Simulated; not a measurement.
# Sn4Nb2Hg, PBE: a self-consistent calculation at fixed positions

Program: an electronic-structure code (development build), plane waves with its own PAW datasets. The cell is a crystal's, with a point defect. It was generated, and needn't be a real material.

## Input

Lengths are in Å, energies in eV and positions fractional. Keys for the starting density, mixing and convergence are left out.

```yaml
crystal:
  lattice:
    - [0.001465, 3.673894, -0.000236]
    - [5.183783, -1.834883, -0.000735]
    - [-0.954247, 1.837035, -7.298994]
  atoms:
    - { symbol: Sn, position: [0.162225, 0.267448, 0.958615] }
    - { symbol: Sn, position: [0.816815, 0.747435, 0.027245] }
    - { symbol: Nb, position: [0.833694, 0.407312, 0.712805] }
    - { symbol: Nb, position: [0.153686, 0.627467, 0.287131] }
    - { symbol: Sn, position: [0.577824, 0.811456, 0.603944] }
    - { symbol: Sn, position: [0.398195, 0.185823, 0.407215] }
    - { symbol: Hg, position: [0.457951, 0.019432, 0.045911] }
kpoints:
  mp_grid: { grid: [5, 4, 3], shift: [0.0, 0.0, 0.5] }
magnetization:
  spin_polarized: false
scf:
  occupations: { method: cold, width: 0.0969 }
  lower_state_search: "off"
hamiltonian:
  pseudopotentials: { kind: paw }
  xc: pbe
basis:
  ecutwfc: 420
```

## Result

- Free energy: -47007.1647 eV per cell, -6715.3092 eV per atom (its zero depends on the PAW datasets)
- Energy extrapolated to zero smearing: -47007.1662 eV per cell
- Valence electrons: 102
- k-points at the start of the run: 31
- Spin: not polarised

Electrons near each atom are the smooth valence density's integral over a sphere (radii in Å: Sn 1.40, Nb 1.40, Hg 1.40). The spheres may overlap, only waves up to 11 Å⁻¹ are summed, and the values aren't ionic charges.

| Atom | Electrons |
|---|---|
| Sn 1 | 13.02 |
| Sn 2 | 13.15 |
| Nb 3 | 11.37 |
| Nb 4 | 11.34 |
| Sn 5 | 12.31 |
| Sn 6 | 12.37 |
| Hg 7 | 19.64 |

Long-wave Fourier components of the smooth valence density, as its integral over the cell times exp(-iG·r), in electrons:

| h k l | d, Å | Re | Im |
|---|---|---|---|
| 0 0 1 | 7.299 | 16.2 | -3.37 |
| 0 1 0 | 5.141 | 8.19 | -0.14 |
| 0 1 -1 | 4.486 | 6.13 | 4.30 |
| 0 1 1 | 3.968 | 13.7 | -7.07 |
| 0 0 2 | 3.650 | 20.7 | -6.72 |
| 1 0 0 | 3.401 | -11.8 | -3.82 |
| 1 -1 1 | 3.399 | -5.54 | 1.48 |
| 1 0 1 | 3.335 | -9.62 | 1.30 |
| 1 -1 0 | 3.333 | -8.61 | -5.33 |
| 0 1 -2 | 3.176 | 4.88 | 4.25 |
| 1 0 -1 | 2.880 | 18.5 | -4.15 |
| 1 -1 2 | 2.879 | 21.3 | 5.34 |
| 0 1 2 | 2.809 | 34.8 | -8.83 |
| 1 0 2 | 2.764 | 3.12 | 5.36 |

This state isn't known to be the ground state.
